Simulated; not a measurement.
# BiS4Cu3, r2SCAN: a self-consistent calculation at fixed positions

Program: an electronic-structure code (development build), plane waves with its own PAW datasets. The cell is a known structure type with other elements put in, at an estimated volume. It was generated, and needn't be a real material.

## Input

Lengths are in Å, energies in eV and positions fractional. Keys for the starting density, mixing and convergence are left out.

```yaml
crystal:
  lattice:
    - [0.0, 5.50207634, 0.0]
    - [5.50207634, 0.0, 0.0]
    - [2.75103766, 2.75103766, -5.50207634]
  atoms:
    - { symbol: Bi, position: [0.0, 0.0, 0.0] }
    - { symbol: S, position: [0.375, 0.375, 0.75] }
    - { symbol: S, position: [0.625, 0.125, 0.25] }
    - { symbol: S, position: [0.875, 0.875, 0.75] }
    - { symbol: S, position: [0.125, 0.625, 0.25] }
    - { symbol: Cu, position: [0.75, 0.25, 0.5] }
    - { symbol: Cu, position: [0.25, 0.75, 0.5] }
    - { symbol: Cu, position: [0.5, 0.5, 0.0] }
kpoints:
  mp_grid: { grid: [4, 4, 3], shift: [0.0, 0.0, 0.5] }
magnetization:
  spin_polarized: false
scf:
  occupations: { method: fermi_dirac }
  lower_state_search: "off"
hamiltonian:
  pseudopotentials: { kind: paw }
  xc: r2scan
basis:
  ecutwfc: 500
```

## Result

- Free energy: -35929.1439 eV per cell, -4491.1430 eV per atom (its zero depends on the PAW datasets)
- Energy extrapolated to zero smearing: -35929.1213 eV per cell
- Valence electrons: 96
- k-points at the start of the run: 17
- Spin: not polarised

Electrons near each atom are the smooth valence density's integral over a sphere (radii in Å: Bi 1.40, S 1.32, Cu 1.40). The spheres may overlap, only waves up to 11 Å⁻¹ are summed, and the values aren't ionic charges.

| Atom | Electrons |
|---|---|
| Bi 1 | 13.10 |
| S 2 | 5.45 |
| S 3 | 5.45 |
| S 4 | 5.45 |
| S 5 | 5.45 |
| Cu 6 | 18.52 |
| Cu 7 | 18.52 |
| Cu 8 | 18.51 |

Long-wave Fourier components of the smooth valence density, as its integral over the cell times exp(-iG·r), in electrons:

| h k l | d, Å | Re | Im |
|---|---|---|---|
| 0 0 1 | 5.502 | -5.47 | 0.00 |
| 0 1 0 | 4.921 | -5.73 | 0.00 |
| 0 1 1 | 4.921 | -5.73 | 0.00 |
| 1 0 0 | 4.921 | -5.73 | 0.00 |
| 1 0 1 | 4.921 | -5.73 | 0.00 |
| 1 -1 0 | 3.891 | -6.34 | 0.00 |
| 1 1 1 | 3.891 | -6.34 | 0.00 |
| 1 1 2 | 3.177 | 53.1 | -11.5 |
| 1 -1 1 | 3.177 | 53.1 | 11.5 |
| 1 -1 -1 | 3.177 | 53.1 | -11.5 |
| 1 1 0 | 3.177 | 53.1 | 11.5 |
| 0 1 2 | 3.052 | -6.83 | 0.00 |
| 1 0 2 | 3.052 | -6.83 | 0.00 |
| 0 1 -1 | 3.052 | -6.83 | 0.00 |

This state isn't known to be the ground state.
